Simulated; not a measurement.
# CoFeB2O6, a composed functional: a self-consistent calculation at fixed positions

Program: an electronic-structure code (development build), plane waves with its own PAW datasets. The cell is a known structure type with other elements put in, at an estimated volume. It was generated, and needn't be a real material.

## Input

Lengths are in Å, energies in eV and positions fractional. Keys for the starting density, mixing and convergence are left out.

```yaml
crystal:
  lattice:
    - [4.55541636, 0.0, 0.0]
    - [-2.27770818, 3.94510855, 0.0]
    - [0.0, -2.63006966, 4.88509168]
  atoms:
    - { symbol: Co, position: [0.0, 0.0, 0.0] }
    - { symbol: Fe, position: [0.5, 0.0, 0.5] }
    - { symbol: B, position: [0.2444, 0.4888, 0.7332] }
    - { symbol: B, position: [0.7556, 0.5112, 0.2668] }
    - { symbol: O, position: [0.5253, 0.4751, 0.7359] }
    - { symbol: O, position: [0.2608, 0.7861, 0.7359] }
    - { symbol: O, position: [0.9498, 0.2106, 0.7359] }
    - { symbol: O, position: [0.4747, 0.5249, 0.2641] }
    - { symbol: O, position: [0.7392, 0.2139, 0.2641] }
    - { symbol: O, position: [0.0502, 0.7894, 0.2641] }
kpoints:
  mp_grid: { grid: [5, 5, 4], shift: [0.0, 0.5, 0.5] }
magnetization:
  spin_polarized: false
scf:
  occupations: { method: fermi_dirac, width: 0.0734 }
  lower_state_search: "off"
hamiltonian:
  pseudopotentials: { kind: paw }
  xc: { exchange: { rpw86: 0.51, pbe: 0.49 }, correlation: lda }
basis:
  ecutwfc: 420
```

## Result

- Free energy: -13483.1995 eV per cell, -1348.3199 eV per atom (its zero depends on the PAW datasets)
- Energy extrapolated to zero smearing: -13483.1310 eV per cell
- Valence electrons: 75
- k-points at the start of the run: 50
- Spin: not polarised

Electrons near each atom are the smooth valence density's integral over a sphere (radii in Å: Co 1.39, Fe 1.40, B 1.15, O 0.95). The spheres may overlap, only waves up to 11 Å⁻¹ are summed, and the values aren't ionic charges.

| Atom | Electrons |
|---|---|
| Co 1 | 16.34 |
| Fe 2 | 16.36 |
| B 3 | 6.20 |
| B 4 | 6.20 |
| O 5 | 5.94 |
| O 6 | 5.94 |
| O 7 | 5.94 |
| O 8 | 5.94 |
| O 9 | 5.94 |
| O 10 | 5.94 |

Long-wave Fourier components of the smooth valence density, as its integral over the cell times exp(-iG·r), in electrons:

| h k l | d, Å | Re | Im |
|---|---|---|---|
| 0 0 1 | 4.885 | -2.21 | 0.00 |
| 0 1 -1 | 3.809 | 0.18 | 0.00 |
| 1 0 0 | 3.809 | 0.18 | 0.00 |
| 1 -1 0 | 3.809 | 0.18 | 0.00 |
| 0 1 0 | 3.474 | 17.4 | 0.00 |
| 1 0 -1 | 3.474 | 17.4 | 0.00 |
| 1 -1 1 | 3.474 | 17.4 | 0.00 |
| 0 1 -2 | 2.685 | 28.8 | 0.00 |
| 1 0 1 | 2.685 | 28.8 | 0.00 |
| 1 -1 -1 | 2.685 | 28.8 | 0.00 |
| 0 0 2 | 2.442 | -3.44 | 0.00 |
| 1 0 -2 | 2.353 | 2.93 | 0.00 |
| 1 -1 2 | 2.353 | 2.93 | 0.00 |
| 0 1 1 | 2.353 | 2.93 | 0.00 |

This state isn't known to be the ground state.
